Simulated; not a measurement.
# Fe2Se2, a composed functional: a self-consistent calculation at fixed positions

Program: an electronic-structure code (development build), plane waves with its own PAW datasets. The cell is a known structure type with other elements put in, at an estimated volume. It was generated, and needn't be a real material.

## Input

Lengths are in Å, energies in eV and positions fractional. Keys for the starting density, mixing and convergence are left out.

```yaml
crystal:
  lattice:
    - [1.833086, 3.174996, 0.0]
    - [-1.833086, 3.174996, 0.0]
    - [0.0, 0.0, 5.354304]
  atoms:
    - { symbol: Fe, position: [0.0, 0.0, 0.0], spin: 4.0 }
    - { symbol: Fe, position: [0.0, 0.0, 0.5], spin: -4.0 }
    - { symbol: Se, position: [0.33333, 0.33334, 0.25] }
    - { symbol: Se, position: [0.66666, 0.66667, 0.75] }
kpoints:
  mp_grid: { grid: [6, 6, 4], shift: [0, 0, 0] }
magnetization:
  spin_polarized: true
scf:
  occupations: { method: gaussian, width: 0.1456 }
hamiltonian:
  pseudopotentials: { kind: paw }
  xc:
    exchange: hjs_pbesol
    correlation: pbesol
    exx: { coeff: 0.286, omega: 0.156 }
basis:
  ecutwfc: 420
```

## Result

- Free energy: -19798.2028 eV per cell, -4949.5507 eV per atom (its zero depends on the PAW datasets)
- Energy extrapolated to zero smearing: -19798.2028 eV per cell
- Valence electrons: 64
- k-points at the start of the run: 24
- Spin: collinear
- Total spin moment of the cell: about 0.0 μB

Electrons near each atom are the smooth valence density's integral over a sphere (radii in Å: Fe 1.40, Se 1.40). The spheres may overlap, only waves up to 11 Å⁻¹ are summed, and the values aren't ionic charges. The spin moments are the program's own, from other spheres that don't overlap.

| Atom | Electrons | Spin moment, μB |
|---|---|---|
| Fe 1 | 15.57 | 3.34 |
| Fe 2 | 15.57 | -3.35 |
| Se 3 | 15.39 | 0.00 |
| Se 4 | 15.39 | 0.00 |

Long-wave Fourier components of the smooth valence density, as its integral over the cell times exp(-iG·r), in electrons:

| h k l | d, Å | Re | Im |
|---|---|---|---|
| 0 0 1 | 5.354 | -0.02 | 0.00 |
| 0 1 0 | 3.175 | 12.1 | 0.00 |
| 1 0 0 | 3.175 | 12.1 | 0.00 |
| 1 1 0 | 3.175 | 12.1 | 0.00 |
| 0 1 1 | 2.731 | -17.9 | 0.00 |
| 0 1 -1 | 2.731 | 17.7 | 0.00 |
| 1 0 1 | 2.731 | -17.7 | 0.00 |
| 1 0 -1 | 2.731 | 17.7 | 0.00 |
| 1 1 1 | 2.731 | 17.8 | 0.00 |
| 1 1 -1 | 2.731 | -17.7 | 0.00 |
| 0 0 2 | 2.677 | 1.02 | 0.00 |
| 0 1 2 | 2.047 | 25.2 | 0.00 |
| 0 1 -2 | 2.047 | 25.0 | 0.00 |
| 1 0 2 | 2.047 | 25.0 | 0.00 |

This state isn't known to be the ground state.
